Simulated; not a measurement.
# BaRhO3, r2SCAN: a self-consistent calculation at fixed positions

Program: an electronic-structure code (development build), plane waves with its own PAW datasets. The cell is a known structure type with other elements put in, at an estimated volume. It was generated, and needn't be a real material.

## Input

Lengths are in Å, energies in eV and positions fractional. Keys for the starting density, mixing and convergence are left out.

```yaml
crystal:
  lattice:
    - [4.10375, 0.0, 0.0]
    - [0.0, 4.10375, 0.0]
    - [0.0, 0.0, 4.10375]
  atoms:
    - { symbol: Ba, position: [0.5, 0.5, 0.5] }
    - { symbol: Rh, position: [0.0, 0.0, 0.0] }
    - { symbol: O, position: [0.0, 0.5, 0.0] }
    - { symbol: O, position: [0.5, 0.0, 0.0] }
    - { symbol: O, position: [0.0, 0.0, 0.5] }
kpoints:
  mp_grid: { grid: [5, 5, 5], shift: [0.0, 0.0, 0.0] }
magnetization:
  spin_polarized: false
scf:
  occupations: { method: fermi_dirac, width: 0.021 }
  lower_state_search: "off"
hamiltonian:
  pseudopotentials: { kind: paw }
  xc: r2scan
basis:
  ecutwfc: 500
```

## Result

- Free energy: -14086.2590 eV per cell, -2817.2518 eV per atom (its zero depends on the PAW datasets)
- Energy extrapolated to zero smearing: -14086.2508 eV per cell
- Valence electrons: 45
- k-points at the start of the run: 10
- Spin: not polarised

Electrons near each atom are the smooth valence density's integral over a sphere (radii in Å: Ba 1.40, Rh 1.40, O 0.95). The spheres may overlap, only waves up to 11 Å⁻¹ are summed, and the values aren't ionic charges.

| Atom | Electrons |
|---|---|
| Ba 1 | 7.37 |
| Rh 2 | 16.38 |
| O 3 | 5.64 |
| O 4 | 5.64 |
| O 5 | 5.64 |

Long-wave Fourier components of the smooth valence density, as its integral over the cell times exp(-iG·r), in electrons:

| h k l | d, Å | Re | Im |
|---|---|---|---|
| 0 0 1 | 4.104 | 12.6 | 0.00 |
| 0 1 0 | 4.104 | 12.6 | 0.00 |
| 1 0 0 | 4.104 | 12.6 | 0.00 |
| 0 1 1 | 2.902 | 8.97 | 0.00 |
| 0 1 -1 | 2.902 | 8.97 | 0.00 |
| 1 0 1 | 2.902 | 8.97 | 0.00 |
| 1 0 -1 | 2.902 | 8.97 | 0.00 |
| 1 1 0 | 2.902 | 8.97 | 0.00 |
| 1 -1 0 | 2.902 | 8.97 | 0.00 |
| 1 1 1 | 2.369 | -4.66 | 0.00 |
| 1 1 -1 | 2.369 | -4.66 | 0.00 |
| 1 -1 1 | 2.369 | -4.66 | 0.00 |
| 1 -1 -1 | 2.369 | -4.66 | 0.00 |
| 0 0 2 | 2.052 | 17.3 | 0.00 |

This state isn't known to be the ground state.
